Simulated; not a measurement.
# Se2Os2Cu2, PBE: a self-consistent calculation at fixed positions

Program: an electronic-structure code (development build), plane waves with its own PAW datasets. The cell is a known structure type with other elements put in, then strained and with its atoms displaced. It was generated, and needn't be a real material.

## Input

Lengths are in Å, energies in eV and positions fractional. Keys for the starting density, mixing and convergence are left out.

```yaml
crystal:
  lattice:
    - [3.923491, 0.018386, 0.030274]
    - [0.018386, 3.931125, 0.01052]
    - [0.050359, 0.017499, 6.543943]
  atoms:
    - { symbol: Se, position: [0.2876, 0.219291, 0.713583] }
    - { symbol: Se, position: [0.759623, 0.739212, 0.267823] }
    - { symbol: Os, position: [0.240016, 0.224686, 0.159286] }
    - { symbol: Os, position: [0.788526, 0.73651, 0.882409] }
    - { symbol: Cu, position: [0.714057, 0.248025, 0.454873] }
    - { symbol: Cu, position: [0.206066, 0.695561, 0.483629] }
kpoints:
  mp_grid: { grid: [5, 5, 3], shift: [0.0, 0.0, 0.0] }
magnetization:
  spin_polarized: false
scf:
  occupations: { method: gaussian, width: 0.1332 }
  lower_state_search: "off"
hamiltonian:
  pseudopotentials: { kind: paw }
  xc: pbe
basis:
  ecutwfc: 420
```

## Result

- Free energy: -46950.7045 eV per cell, -7825.1174 eV per atom (its zero depends on the PAW datasets)
- Energy extrapolated to zero smearing: -46950.6682 eV per cell
- Valence electrons: 102
- k-points at the start of the run: 38
- Spin: not polarised

Electrons near each atom are the smooth valence density's integral over a sphere (radii in Å: Se 1.40, Os 1.40, Cu 1.40). The spheres may overlap, only waves up to 11 Å⁻¹ are summed, and the values aren't ionic charges.

| Atom | Electrons |
|---|---|
| Se 1 | 15.01 |
| Se 2 | 15.36 |
| Os 3 | 14.46 |
| Os 4 | 14.38 |
| Cu 5 | 18.91 |
| Cu 6 | 18.82 |

Long-wave Fourier components of the smooth valence density, as its integral over the cell times exp(-iG·r), in electrons:

| h k l | d, Å | Re | Im |
|---|---|---|---|
| 0 0 1 | 6.543 | -21.7 | -9.47 |
| 0 1 0 | 3.931 | -2.82 | -0.68 |
| 1 0 0 | 3.923 | 2.06 | 0.17 |
| 1 0 1 | 3.388 | 11.8 | 1.73 |
| 0 1 1 | 3.377 | 9.29 | 5.23 |
| 0 1 -1 | 3.362 | 0.19 | 2.23 |
| 1 0 -1 | 3.342 | -8.16 | 5.12 |
| 0 0 2 | 3.272 | 3.00 | 9.58 |
| 1 1 0 | 2.790 | -11.8 | 11.3 |
| 1 -1 0 | 2.764 | 7.82 | -11.1 |
| 1 1 1 | 2.580 | -30.7 | -14.3 |
| 1 1 -1 | 2.553 | -28.5 | -7.52 |
| 1 -1 1 | 2.553 | 35.0 | 3.32 |
| 1 -1 -1 | 2.540 | 28.9 | -1.77 |

This state isn't known to be the ground state.
